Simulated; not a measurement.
# Rh8O16Mg4, PBE: a self-consistent calculation at fixed positions

Program: an electronic-structure code (development build), plane waves with its own PAW datasets. The cell is strained, with displaced atoms. It was generated, and needn't be a real material.

## Input

Lengths are in Å, energies in eV and positions fractional. Keys for the starting density, mixing and convergence are left out.

```yaml
crystal:
  lattice:
    - [-4.340745, 8.458039, 4.251423]
    - [4.282842, -0.033809, 4.261138]
    - [4.246292, 4.180423, 0.002741]
  atoms:
    - { symbol: Rh, position: [0.306374, 0.928026, 0.641189] }
    - { symbol: Rh, position: [0.79143, 0.439864, 0.640783] }
    - { symbol: Rh, position: [0.065016, 0.680538, 0.622164] }
    - { symbol: Rh, position: [0.558132, 0.157582, 0.639382] }
    - { symbol: Rh, position: [0.309137, 0.931404, 0.125254] }
    - { symbol: Rh, position: [0.806798, 0.492812, 0.112596] }
    - { symbol: Rh, position: [0.314053, 0.437269, 0.645551] }
    - { symbol: Rh, position: [0.808589, 0.926257, 0.642584] }
    - { symbol: O, position: [0.189997, 0.577646, 0.346574] }
    - { symbol: O, position: [0.692884, 0.049858, 0.404552] }
    - { symbol: O, position: [0.192511, 0.055901, 0.878217] }
    - { symbol: O, position: [0.68993, 0.553166, 0.874616] }
    - { symbol: O, position: [0.192428, 0.564846, 0.848052] }
    - { symbol: O, position: [0.688142, 0.063178, 0.870619] }
    - { symbol: O, position: [0.432229, 0.828608, 0.867879] }
    - { symbol: O, position: [0.937923, 0.338045, 0.867609] }
    - { symbol: O, position: [0.42332, 0.812578, 0.350002] }
    - { symbol: O, position: [0.935618, 0.293469, 0.39732] }
    - { symbol: O, position: [0.434169, 0.312401, 0.851093] }
    - { symbol: O, position: [0.930453, 0.8178, 0.898147] }
    - { symbol: O, position: [0.191439, 0.065963, 0.385931] }
    - { symbol: O, position: [0.687757, 0.560488, 0.377029] }
    - { symbol: O, position: [0.429044, 0.319833, 0.402826] }
    - { symbol: O, position: [0.925734, 0.76176, 0.4135] }
    - { symbol: Mg, position: [0.99944, 0.002013, 0.001514] }
    - { symbol: Mg, position: [0.514501, 0.506589, 0.000989] }
    - { symbol: Mg, position: [0.114195, 0.375014, 0.265132] }
    - { symbol: Mg, position: [0.632742, 0.894371, 0.238219] }
kpoints:
  mp_grid: { grid: [2, 4, 4], shift: [0.5, 0.0, 0.5] }
magnetization:
  spin_polarized: false
scf:
  occupations: { method: fermi_dirac }
  lower_state_search: "off"
hamiltonian:
  pseudopotentials: { kind: paw }
  xc: pbe
basis:
  ecutwfc: 420
```

## Result

- Free energy: -67986.9122 eV per cell, -2428.1040 eV per atom (its zero depends on the PAW datasets)
- Energy extrapolated to zero smearing: -67986.8762 eV per cell
- Valence electrons: 272
- k-points at the start of the run: 16
- Spin: not polarised

Electrons near each atom are the smooth valence density's integral over a sphere (radii in Å: Rh 1.40, O 0.95, Mg 1.40). The spheres may overlap, only waves up to 11 Å⁻¹ are summed, and the values aren't ionic charges.

| Atom | Electrons |
|---|---|
| Rh 1 | 16.53 |
| Rh 2 | 16.76 |
| Rh 3 | 16.42 |
| Rh 4 | 16.60 |
| Rh 5 | 16.74 |
| Rh 6 | 16.61 |
| Rh 7 | 16.79 |
| Rh 8 | 16.54 |
| O 9 | 5.70 |
| O 10 | 5.71 |
| O 11 | 5.71 |
| O 12 | 5.84 |
| O 13 | 5.74 |
| O 14 | 5.75 |
| O 15 | 5.74 |
| O 16 | 5.66 |
| O 17 | 5.70 |
| O 18 | 5.66 |
| O 19 | 5.72 |
| O 20 | 5.77 |
| O 21 | 5.67 |
| O 22 | 5.74 |
| O 23 | 5.68 |
| O 24 | 5.70 |
| Mg 25 | 10.33 |
| Mg 26 | 10.15 |
| Mg 27 | 10.64 |
| Mg 28 | 10.27 |

Long-wave Fourier components of the smooth valence density, as its integral over the cell times exp(-iG·r), in electrons:

| h k l | d, Å | Re | Im |
|---|---|---|---|
| 1 0 0 | 9.857 | -1.65 | 1.27 |
| 0 1 0 | 5.142 | -0.70 | 8.57 |
| 0 1 1 | 5.131 | 4.54 | 4.59 |
| 1 0 1 | 5.072 | -2.16 | -0.88 |
| 1 -1 0 | 4.936 | -21.4 | -26.8 |
| 2 0 0 | 4.928 | -30.4 | 20.0 |
| 1 1 1 | 4.884 | -24.6 | -23.7 |
| 0 0 1 | 4.880 | -19.5 | 31.1 |
| 1 -1 -1 | 4.279 | 1.68 | -1.35 |
| 1 1 0 | 4.257 | -6.26 | -0.16 |
| 2 0 1 | 4.213 | -2.83 | -1.40 |
| 2 -1 0 | 3.927 | 5.72 | 6.50 |
| 1 0 -1 | 3.901 | 0.39 | 4.73 |
| 2 1 1 | 3.879 | -2.05 | 6.35 |

This state isn't known to be the ground state.
